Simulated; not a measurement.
# RbF, a composed functional: a self-consistent calculation at fixed positions

Program: an electronic-structure code (development build), plane waves with its own PAW datasets. The cell is a known structure type with other elements put in, at an estimated volume. It was generated, and needn't be a real material.

## Input

Lengths are in Å, energies in eV and positions fractional. Keys for the starting density, mixing and convergence are left out.

```yaml
crystal:
  lattice:
    - [0.0, 3.049983, 3.049983]
    - [3.049983, 0.0, 3.049983]
    - [3.049983, 3.049983, 0.0]
  atoms:
    - { symbol: Rb, position: [0.0, 0.0, 0.0] }
    - { symbol: F, position: [0.5, 0.5, 0.5] }
kpoints:
  mp_grid: { grid: [3, 3, 3], shift: [0, 0, 0] }
magnetization:
  spin_polarized: false
scf:
  occupations: { method: fermi_dirac }
hamiltonian:
  pseudopotentials: { kind: paw }
  xc: { preset: r2scan0, exx: 0.32 }
basis:
  ecutwfc: 500
```

## Result

The hybrid ran on the mesh above. Its free energy and density were then corrected to a 5×5×5 mesh, by adding the change that an r2SCAN run showed between the two meshes.

- Free energy: -4089.4654 eV per cell, -2044.7327 eV per atom (its zero depends on the PAW datasets)
- Valence electrons: 16
- k-points at the start of the run: 4
- Spin: not polarised

Electrons near each atom are the smooth valence density's integral over a sphere (radii in Å: Rb 1.40, F 0.96). The spheres may overlap, only waves up to 11 Å⁻¹ are summed, and the values aren't ionic charges.

| Atom | Electrons |
|---|---|
| Rb 1 | 7.44 |
| F 2 | 6.71 |

Long-wave Fourier components of the smooth valence density, as its integral over the cell times exp(-iG·r), in electrons:

| h k l | d, Å | Re | Im |
|---|---|---|---|
| 0 0 1 | 3.522 | -1.09 | 0.00 |
| 0 1 0 | 3.522 | -1.09 | 0.00 |
| 1 0 0 | 3.522 | -1.09 | 0.00 |
| 1 1 1 | 3.522 | -1.09 | 0.00 |
| 0 1 1 | 3.050 | 10.0 | 0.00 |
| 1 0 1 | 3.050 | 10.0 | 0.00 |
| 1 1 0 | 3.050 | 10.0 | 0.00 |
| 1 2 1 | 2.157 | 6.59 | 0.00 |
| 2 1 1 | 2.157 | 6.59 | 0.00 |
| 0 1 -1 | 2.157 | 6.59 | 0.00 |
| 1 0 -1 | 2.157 | 6.59 | 0.00 |
| 1 1 2 | 2.157 | 6.59 | 0.00 |
| 1 -1 0 | 2.157 | 6.59 | 0.00 |
| 1 2 2 | 1.839 | -2.20 | 0.00 |

This state isn't known to be the ground state.
